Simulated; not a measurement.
# C2H5, a composed functional: a self-consistent calculation at fixed positions

Program: an electronic-structure code (development build), plane waves with its own PAW datasets. The system is an isolated atom, molecule or cluster in a periodic box.

## Input

Lengths are in Å, energies in eV and positions fractional. Keys for the starting density, mixing and convergence are left out.

```yaml
crystal:
  lattice:
    - [11.926402, 0.0, 0.0]
    - [0.0, 11.825672, 0.0]
    - [0.0, 0.0, 13.054071]
  atoms:
    - { symbol: C, position: [0.538766807, 0.527309343, 0.456173727], spin: 1.0 }
    - { symbol: C, position: [0.460360433, 0.505142123, 0.5460805], spin: 0.0 }
    - { symbol: H, position: [0.492216376, 0.533958454, 0.386840947], spin: 0.0 }
    - { symbol: H, position: [0.596850152, 0.456328388, 0.447423331], spin: 0.0 }
    - { symbol: H, position: [0.414633402, 0.426961713, 0.532935711], spin: 0.0 }
    - { symbol: H, position: [0.403149848, 0.573038287, 0.550128501], spin: 0.0 }
    - { symbol: H, position: [0.508055142, 0.49994169, 0.613159053], spin: 0.0 }
kpoints:
  mp_grid: { grid: [1, 1, 1], shift: [0, 0, 0] }
magnetization:
  spin_polarized: true
scf:
  occupations: { method: fermi_dirac }
hamiltonian:
  pseudopotentials: { kind: paw }
  xc: { exchange: pbesol, correlation: pbesol, exx: { coeff: 0.384 } }
basis:
  ecutwfc: 420
```

## Result

- Free energy: -575.7034 eV per cell, -82.2433 eV per atom (its zero depends on the PAW datasets)
- Valence electrons: 13
- k-points at the start of the run: 1
- Spin: collinear
- Total spin moment of the cell: about 1.0 μB

Electrons near each atom are the smooth valence density's integral over a sphere (radii in Å: C 1.06, H 0.66). The spheres may overlap, only waves up to 11 Å⁻¹ are summed, and the values aren't ionic charges. The spin moments are the program's own, from other spheres that don't overlap.

| Atom | Electrons | Spin moment, μB |
|---|---|---|
| C 1 | 4.25 | 0.17 |
| C 2 | 4.73 | 0.00 |
| H 3 | 0.91 | 0.00 |
| H 4 | 0.87 | 0.00 |
| H 5 | 0.87 | 0.02 |
| H 6 | 0.92 | 0.00 |
| H 7 | 0.94 | 0.00 |

Long-wave Fourier components of the smooth valence density, as its integral over the cell times exp(-iG·r), in electrons:

| h k l | d, Å | Re | Im |
|---|---|---|---|
| 0 0 1 | 13.054 | -11.8 | 0.23 |
| 1 0 0 | 11.926 | -11.9 | -0.47 |
| 0 1 0 | 11.826 | -12.3 | 0.78 |
| 1 0 1 | 8.805 | 11.6 | 0.25 |
| 1 0 -1 | 8.805 | 9.80 | 0.65 |
| 0 1 1 | 8.764 | 11.3 | -0.90 |
| 0 1 -1 | 8.764 | 10.9 | -0.46 |
| 1 1 0 | 8.397 | 11.2 | -0.34 |
| 1 -1 0 | 8.397 | 11.2 | 1.15 |
| 1 1 1 | 7.062 | -11.2 | 0.50 |
| 1 1 -1 | 7.062 | -9.12 | 0.03 |
| 1 -1 1 | 7.062 | -10.8 | -0.88 |
| 1 -1 -1 | 7.062 | -9.43 | -1.20 |
| 0 0 2 | 6.527 | 8.61 | -0.43 |

This state isn't known to be the ground state.
